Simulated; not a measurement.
# C4O4, r2SCAN: a self-consistent calculation at fixed positions

Program: an electronic-structure code (development build), plane waves with its own PAW datasets. The cell is strained, with displaced atoms. It was generated, and needn't be a real material.

## Input

Lengths are in Å, energies in eV and positions fractional. Keys for the starting density, mixing and convergence are left out.

```yaml
crystal:
  lattice:
    - [5.67347015, 0.07098051, 0.04115924]
    - [0.07098051, 5.66225235, 0.04982077]
    - [0.04115924, 0.04982077, 5.41828277]
  atoms:
    - { symbol: C, position: [0.95681354, 0.95816708, 0.95463503] }
    - { symbol: C, position: [0.53453409, 0.04460872, 0.44744371] }
    - { symbol: C, position: [0.45514286, 0.54254298, 0.03498613] }
    - { symbol: C, position: [0.02863084, 0.47822157, 0.53193919] }
    - { symbol: O, position: [0.05594048, 0.05949875, 0.08030091] }
    - { symbol: O, position: [0.41065869, 0.9540017, 0.58368569] }
    - { symbol: O, position: [0.57991157, 0.44592321, 0.93073078] }
    - { symbol: O, position: [0.92450689, 0.56393696, 0.44344415] }
kpoints:
  mp_grid: { grid: [3, 3, 4], shift: [0.5, 0.5, 0.0] }
magnetization:
  spin_polarized: false
scf:
  occupations: { method: gaussian, width: 0.0871 }
  lower_state_search: "off"
hamiltonian:
  pseudopotentials: { kind: paw }
  xc: r2scan
basis:
  ecutwfc: 500
```

## Result

- Free energy: -3266.8660 eV per cell, -408.3583 eV per atom (its zero depends on the PAW datasets)
- Energy extrapolated to zero smearing: -3266.8660 eV per cell
- Valence electrons: 40
- k-points at the start of the run: 19
- Spin: not polarised

Electrons near each atom are the smooth valence density's integral over a sphere (radii in Å: C 1.06, O 0.95). The spheres may overlap, only waves up to 11 Å⁻¹ are summed, and the values aren't ionic charges.

| Atom | Electrons |
|---|---|
| C 1 | 5.08 |
| C 2 | 4.69 |
| C 3 | 5.23 |
| C 4 | 6.23 |
| O 5 | 6.13 |
| O 6 | 6.00 |
| O 7 | 6.19 |
| O 8 | 6.55 |

Long-wave Fourier components of the smooth valence density, as its integral over the cell times exp(-iG·r), in electrons:

| h k l | d, Å | Re | Im |
|---|---|---|---|
| 1 0 0 | 5.672 | 0.68 | 0.34 |
| 0 1 0 | 5.660 | -0.01 | 0.23 |
| 0 0 1 | 5.417 | -0.10 | 0.35 |
| 1 1 0 | 4.057 | 0.28 | -5.16 |
| 1 -1 0 | 3.958 | 0.00 | -6.32 |
| 0 1 1 | 3.949 | -0.24 | -3.80 |
| 1 0 1 | 3.946 | -0.43 | -4.03 |
| 1 0 -1 | 3.889 | -0.84 | 5.52 |
| 0 1 -1 | 3.880 | 0.62 | -3.13 |
| 1 1 1 | 3.284 | 23.0 | 0.40 |
| 1 1 -1 | 3.212 | 21.8 | -0.40 |
| 1 -1 -1 | 3.199 | 20.6 | 3.36 |
| 1 -1 1 | 3.192 | 22.5 | 0.44 |
| 2 0 0 | 2.836 | 16.7 | 1.47 |

This state isn't known to be the ground state.
